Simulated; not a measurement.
# MnGa2S4, a composed functional +U: a self-consistent calculation at fixed positions

Program: an electronic-structure code (development build), plane waves with its own PAW datasets. The cell is a known structure type with other elements put in, then strained and with its atoms displaced. It was generated, and needn't be a real material.

## Input

Lengths are in Å, energies in eV and positions fractional. Keys for the starting density, mixing and convergence are left out.

```yaml
crystal:
  lattice:
    - [3.746253, 0.047394, 0.075895]
    - [-1.832082, 3.073819, 0.036646]
    - [0.250408, 0.284187, 12.298736]
  atoms:
    - { symbol: Mn, position: [0.011901, 0.966366, 0.501877] }
    - { symbol: Ga, position: [0.366929, 0.679935, 0.208254] }
    - { symbol: Ga, position: [0.663978, 0.342875, 0.793408] }
    - { symbol: S, position: [0.329102, 0.678178, 0.871547] }
    - { symbol: S, position: [0.697704, 0.324999, 0.121342] }
    - { symbol: S, position: [0.330323, 0.635632, 0.394866] }
    - { symbol: S, position: [0.646625, 0.350966, 0.607024] }
kpoints:
  mp_grid: { grid: [6, 6, 2], shift: [0.5, 0.0, 0.5] }
magnetization:
  spin_polarized: false
scf:
  occupations: { method: fermi_dirac }
  lower_state_search: "off"
hamiltonian:
  pseudopotentials: { kind: paw }
  xc: { exchange: r2scan, correlation: pbe }
  hubbard:
    projectors: all-electron-ortho-atomic
    sites: [{ species: Mn, l: d, u_eff: 4.68 }]
basis:
  ecutwfc: 500
```

## Result

- Free energy: -15107.3827 eV per cell, -2158.1975 eV per atom (its zero depends on the PAW datasets)
- Energy extrapolated to zero smearing: -15107.3252 eV per cell
- Valence electrons: 65
- k-points at the start of the run: 36
- Spin: not polarised

Electrons near each atom are the smooth valence density's integral over a sphere (radii in Å: Mn 1.40, Ga 1.40, S 1.32). The spheres may overlap, only waves up to 11 Å⁻¹ are summed, and the values aren't ionic charges.

| Atom | Electrons |
|---|---|
| Mn 1 | 14.36 |
| Ga 2 | 12.15 |
| Ga 3 | 12.23 |
| S 4 | 5.45 |
| S 5 | 5.41 |
| S 6 | 5.45 |
| S 7 | 5.48 |

Eigenvalues of the Hubbard occupation matrices (for one spin):

- Mn 1 3d: 0.11 0.19 0.57 0.97 0.98

Long-wave Fourier components of the smooth valence density, as its integral over the cell times exp(-iG·r), in electrons:

| h k l | d, Å | Re | Im |
|---|---|---|---|
| 0 0 1 | 12.281 | -8.91 | 0.36 |
| 0 0 2 | 6.141 | -4.00 | -0.16 |
| 0 0 3 | 4.094 | -28.8 | 0.21 |
| 1 0 0 | 3.238 | -6.02 | 0.24 |
| 1 0 1 | 3.177 | -26.3 | 2.49 |
| 1 -1 0 | 3.169 | -2.87 | -2.62 |
| 0 1 0 | 3.094 | -4.61 | 2.75 |
| 1 0 -1 | 3.087 | 0.71 | 0.59 |
| 1 -1 1 | 3.075 | 3.06 | 3.10 |
| 0 0 4 | 3.070 | 8.78 | -1.04 |
| 1 -1 -1 | 3.061 | -29.5 | 3.12 |
| 0 1 1 | 3.034 | 2.67 | -2.97 |
| 0 1 -1 | 2.968 | -25.7 | -1.19 |
| 1 0 2 | 2.936 | 20.2 | -1.19 |

This state isn't known to be the ground state.
